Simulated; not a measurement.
# YS2Ca, a composed functional: a self-consistent calculation at fixed positions

Program: an electronic-structure code (development build), plane waves with its own PAW datasets. The cell is a known structure type with other elements put in, at an estimated volume. It was generated, and needn't be a real material.

## Input

Lengths are in Å, energies in eV and positions fractional. Keys for the starting density, mixing and convergence are left out.

```yaml
crystal:
  lattice:
    - [4.031503, 0.0, 0.0]
    - [-2.015752, 3.491386, 0.0]
    - [-2.015752, 1.163795, 6.798403]
  atoms:
    - { symbol: "Y", position: [0.0, 0.0, 0.0] }
    - { symbol: S, position: [0.25723, 0.74277, 0.77169] }
    - { symbol: S, position: [0.74277, 0.25723, 0.22831] }
    - { symbol: Ca, position: [0.5, 0.5, 0.5] }
kpoints:
  mp_grid: { grid: [5, 5, 3], shift: [0.0, 0.0, 0.5] }
magnetization:
  spin_polarized: false
scf:
  occupations: { method: gaussian, width: 0.0264 }
  lower_state_search: "off"
hamiltonian:
  pseudopotentials: { kind: paw }
  xc: { exchange: r2scan, correlation: pbesol }
basis:
  ecutwfc: 500
```

## Result

- Free energy: -7518.3595 eV per cell, -1879.5899 eV per atom (its zero depends on the PAW datasets)
- Energy extrapolated to zero smearing: -7518.3591 eV per cell
- Valence electrons: 33
- k-points at the start of the run: 24
- Spin: not polarised

Electrons near each atom are the smooth valence density's integral over a sphere (radii in Å: Y 1.40, S 1.32, Ca 1.40). The spheres may overlap, only waves up to 11 Å⁻¹ are summed, and the values aren't ionic charges.

| Atom | Electrons |
|---|---|
| Y 1 | 8.83 |
| S 2 | 5.45 |
| S 3 | 5.45 |
| Ca 4 | 8.37 |

Long-wave Fourier components of the smooth valence density, as its integral over the cell times exp(-iG·r), in electrons:

| h k l | d, Å | Re | Im |
|---|---|---|---|
| 0 0 1 | 6.798 | 2.01 | 0.00 |
| 0 1 0 | 3.441 | -0.47 | 0.00 |
| 1 0 0 | 3.441 | -0.47 | 0.00 |
| 1 -1 -1 | 3.441 | -0.47 | 0.00 |
| 0 0 2 | 3.399 | 5.78 | 0.00 |
| 0 1 1 | 3.303 | 5.56 | 0.00 |
| 1 0 -1 | 3.303 | 5.56 | 0.00 |
| 1 -1 0 | 3.303 | 5.57 | 0.00 |
| 0 1 -1 | 2.881 | 15.3 | 0.00 |
| 1 0 1 | 2.881 | 15.3 | 0.00 |
| 1 -1 -2 | 2.881 | 15.3 | 0.00 |
| 0 1 2 | 2.652 | -1.46 | 0.00 |
| 1 0 -2 | 2.652 | -1.46 | 0.00 |
| 1 -1 1 | 2.652 | -1.45 | 0.00 |

This state isn't known to be the ground state.
